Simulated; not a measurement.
# Ti4C2S2, a composed functional +U: a self-consistent calculation at fixed positions

Program: an electronic-structure code (development build), plane waves with its own PAW datasets. The cell is a slab in vacuum. It was generated, and needn't be a real material.

## Input

Lengths are in Å, energies in eV and positions fractional. Keys for the starting density, mixing and convergence are left out.

```yaml
crystal:
  lattice:
    - [11.202218, 0.0, 0.0]
    - [-0.000402, 3.211953, 0.0]
    - [0.0, 0.0, 11.909734]
  atoms:
    - { symbol: Ti, position: [0.096886, 0.434079, 0.040719], spin: 1.0 }
    - { symbol: Ti, position: [0.605198, 0.910376, 0.11208], spin: -1.0 }
    - { symbol: Ti, position: [0.403485, 0.416093, 0.03096], spin: 1.0 }
    - { symbol: Ti, position: [0.906326, 0.952092, 0.114599], spin: -1.0 }
    - { symbol: C, position: [0.995407, 0.433459, 0.192177] }
    - { symbol: C, position: [0.500701, 0.418281, 0.193576] }
    - { symbol: S, position: [0.254165, 0.906768, 0.116877] }
    - { symbol: S, position: [0.752638, 0.411035, 0.035728] }
kpoints:
  mp_grid: { grid: [2, 6, 1], shift: [0.5, 0.5, 0.0] }
magnetization:
  spin_polarized: true
scf:
  occupations: { method: fermi_dirac, width: 0.0281 }
hamiltonian:
  pseudopotentials: { kind: paw }
  xc: { exchange: r2scan, correlation: pbe }
  hubbard:
    projectors: all-electron-ortho-atomic
    sites: [{ species: Ti, l: d, u_eff: 3.55 }]
basis:
  ecutwfc: 500
```

## Result

- Free energy: -12318.3098 eV per cell, -1539.7887 eV per atom (its zero depends on the PAW datasets)
- Energy extrapolated to zero smearing: -12318.3098 eV per cell
- Valence electrons: 68
- k-points at the start of the run: 6
- Spin: collinear
- Total spin moment of the cell: about 0.0 μB

Electrons near each atom are the smooth valence density's integral over a sphere (radii in Å: Ti 1.40, C 1.06, S 1.32). The spheres may overlap, only waves up to 11 Å⁻¹ are summed, and the values aren't ionic charges. The spin moments are the program's own, from other spheres that don't overlap.

| Atom | Electrons | Spin moment, μB |
|---|---|---|
| Ti 1 | 10.81 | 1.08 |
| Ti 2 | 10.82 | -0.72 |
| Ti 3 | 10.74 | 1.23 |
| Ti 4 | 10.98 | -0.62 |
| C 5 | 3.60 | -0.47 |
| C 6 | 3.45 | -0.67 |
| S 7 | 5.43 | -0.14 |
| S 8 | 5.54 | 0.01 |

Long-wave Fourier components of the smooth valence density, as the integral over the cell of the density times exp(-iG·r), in electrons:

| h k l | d, Å | Re | Im |
|---|---|---|---|
| 0 0 1 | 11.910 | 52.2 | -32.8 |
| 1 0 0 | 11.202 | 0.43 | 0.45 |
| 1 0 1 | 8.160 | 3.23 | -2.02 |
| 1 0 -1 | 8.160 | -2.95 | -0.28 |
| 0 0 2 | 5.955 | 20.9 | -40.9 |
| 2 0 0 | 5.601 | 10.9 | 0.12 |
| 1 0 2 | 5.258 | 3.16 | -6.03 |
| 1 0 -2 | 5.258 | -4.30 | -3.42 |
| 2 0 1 | 5.069 | 5.41 | -7.95 |
| 2 0 -1 | 5.069 | 6.13 | 8.10 |
| 2 0 2 | 4.080 | -3.20 | -6.68 |
| 2 0 -2 | 4.080 | -1.41 | 6.96 |
| 0 0 3 | 3.970 | -0.24 | -28.5 |
| 1 0 3 | 3.742 | 0.17 | -9.06 |

This state isn't known to be the ground state.
